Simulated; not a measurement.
# Mn2Al2F10, PBE +U: a self-consistent calculation at fixed positions

Program: an electronic-structure code (development build), plane waves with its own PAW datasets. The cell is a slab in vacuum. It was generated, and needn't be a real material.

## Input

Lengths are in Å, energies in eV and positions fractional. Keys for the starting density, mixing and convergence are left out.

```yaml
crystal:
  lattice:
    - [9.547043, 0.0, 0.0]
    - [-0.061934, 3.621205, 0.0]
    - [0.0, 0.0, 12.229887]
  atoms:
    - { symbol: Mn, position: [0.999255, 0.81608, 0.299451], spin: 4.5 }
    - { symbol: Mn, position: [0.506971, 0.886463, 0.309169], spin: -4.5 }
    - { symbol: Al, position: [0.755549, 0.410842, 0.136914] }
    - { symbol: Al, position: [0.263558, 0.914898, 0.062091] }
    - { symbol: F, position: [0.878207, 0.433045, 0.035237] }
    - { symbol: F, position: [0.372991, 0.869637, 0.165892] }
    - { symbol: F, position: [0.10413, 0.890952, 0.17877] }
    - { symbol: F, position: [0.60725, 0.401419, 0.037197] }
    - { symbol: F, position: [0.880102, 0.399325, 0.246636] }
    - { symbol: F, position: [0.405539, 0.35869, 0.355953] }
    - { symbol: F, position: [0.128512, 0.398397, 0.364788] }
    - { symbol: F, position: [0.627758, 0.419255, 0.263688] }
    - { symbol: F, position: [0.750693, 0.924463, 0.154679] }
    - { symbol: F, position: [0.274092, 0.368023, 0.052252] }
kpoints:
  mp_grid: { grid: [2, 5, 1], shift: [0.0, 0.0, 0.0] }
magnetization:
  spin_polarized: true
scf:
  occupations: { method: fermi_dirac, width: 0.0639 }
hamiltonian:
  pseudopotentials: { kind: paw }
  xc: pbe
  hubbard: { projectors: atomic, sites: [{ species: Mn, l: d, u_eff: 3.96 }] }
basis:
  ecutwfc: 420
```

## Result

- Free energy: -16961.1870 eV per cell, -1211.5134 eV per atom (its zero depends on the PAW datasets)
- Energy extrapolated to zero smearing: -16961.1722 eV per cell
- Valence electrons: 106
- k-points at the start of the run: 6
- Spin: collinear
- Total spin moment of the cell: about 0.0 μB

Electrons near each atom are the smooth valence density's integral over a sphere (radii in Å: Mn 1.40, Al 1.40, F 0.96). The spheres may overlap, only waves up to 11 Å⁻¹ are summed, and the values aren't ionic charges. The spin moments are the program's own, from other spheres that don't overlap.

| Atom | Electrons | Spin moment, μB |
|---|---|---|
| Mn 1 | 14.25 | 3.79 |
| Mn 2 | 13.76 | -4.17 |
| Al 3 | 4.52 | 0.00 |
| Al 4 | 3.80 | 0.01 |
| F 5 | 6.75 | 0.00 |
| F 6 | 6.80 | -0.01 |
| F 7 | 6.76 | 0.02 |
| F 8 | 6.68 | -0.01 |
| F 9 | 6.80 | 0.03 |
| F 10 | 6.68 | -0.02 |
| F 11 | 6.63 | 0.00 |
| F 12 | 6.75 | -0.02 |
| F 13 | 6.82 | 0.00 |
| F 14 | 6.79 | 0.01 |

Long-wave Fourier components of the smooth valence density, as its integral over the cell times exp(-iG·r), in electrons:

| h k l | d, Å | Re | Im |
|---|---|---|---|
| 0 0 1 | 12.230 | 15.6 | -78.1 |
| 1 0 0 | 9.546 | -1.55 | 1.82 |
| 1 0 1 | 7.525 | 1.71 | 7.25 |
| 1 0 -1 | 7.525 | -1.42 | 7.12 |
| 0 0 2 | 6.115 | -27.8 | 0.45 |
| 1 0 2 | 5.149 | 3.72 | -6.03 |
| 1 0 -2 | 5.149 | -9.19 | -1.76 |
| 2 0 0 | 4.773 | 15.4 | 1.12 |
| 2 0 1 | 4.446 | -18.1 | -13.5 |
| 2 0 -1 | 4.446 | -17.4 | 22.3 |
| 0 0 3 | 4.077 | 26.3 | 3.81 |
| 2 0 2 | 3.762 | -15.9 | 27.2 |
| 2 0 -2 | 3.762 | -24.8 | -22.4 |
| 1 0 3 | 3.749 | -15.4 | 3.07 |

This state isn't known to be the ground state.
